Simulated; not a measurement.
# Mn3, PBEsol: a self-consistent calculation at fixed positions

Program: an electronic-structure code (development build), plane waves with its own PAW datasets. The cell is a crystal's, with a point defect. It was generated, and needn't be a real material.

## Input

Lengths are in Å, energies in eV and positions fractional. Keys for the starting density, mixing and convergence are left out.

```yaml
crystal:
  lattice:
    - [3.80913, 0.037214, 0.003914]
    - [0.037214, 3.798991, -0.024668]
    - [0.003914, -0.024668, 3.815262]
  atoms:
    - { symbol: Mn, position: [0.027874, 0.555605, 0.496876] }
    - { symbol: Mn, position: [0.490926, 0.017617, 0.492358] }
    - { symbol: Mn, position: [0.494485, 0.493762, 0.982705] }
kpoints:
  mp_grid: { grid: [5, 5, 5], shift: [0.0, 0.0, 0.0] }
magnetization:
  spin_polarized: false
scf:
  occupations: { method: fermi_dirac }
  lower_state_search: "off"
hamiltonian:
  pseudopotentials: { kind: paw }
  xc: pbesol
basis:
  ecutwfc: 420
```

## Result

- Free energy: -11600.4909 eV per cell, -3866.8303 eV per atom (its zero depends on the PAW datasets)
- Energy extrapolated to zero smearing: -11600.3418 eV per cell
- Valence electrons: 45
- k-points at the start of the run: 63
- Spin: not polarised

Electrons near each atom are the smooth valence density's integral over a sphere (radii in Å: Mn 1.40). The spheres may overlap, only waves up to 11 Å⁻¹ are summed, and the values aren't ionic charges.

| Atom | Electrons |
|---|---|
| Mn 1 | 14.24 |
| Mn 2 | 14.25 |
| Mn 3 | 14.22 |

Long-wave Fourier components of the smooth valence density, as its integral over the cell times exp(-iG·r), in electrons:

| h k l | d, Å | Re | Im |
|---|---|---|---|
| 0 0 1 | 3.815 | -11.8 | 0.50 |
| 1 0 0 | 3.809 | -11.8 | -3.17 |
| 0 1 0 | 3.798 | -11.0 | 2.26 |
| 1 1 0 | 2.716 | -8.28 | 6.11 |
| 0 1 -1 | 2.709 | -10.1 | -1.32 |
| 1 0 1 | 2.698 | -9.36 | 1.15 |
| 1 0 -1 | 2.692 | -9.30 | 2.69 |
| 0 1 1 | 2.674 | -9.86 | -3.95 |
| 1 -1 0 | 2.663 | -9.15 | -3.25 |
| 1 1 -1 | 2.221 | 23.5 | -5.37 |
| 1 1 1 | 2.205 | 23.4 | -2.51 |
| 1 -1 1 | 2.195 | 24.1 | 4.17 |
| 1 -1 -1 | 2.173 | 24.0 | 1.32 |
| 0 0 2 | 1.907 | 21.1 | 2.49 |

This state isn't known to be the ground state.
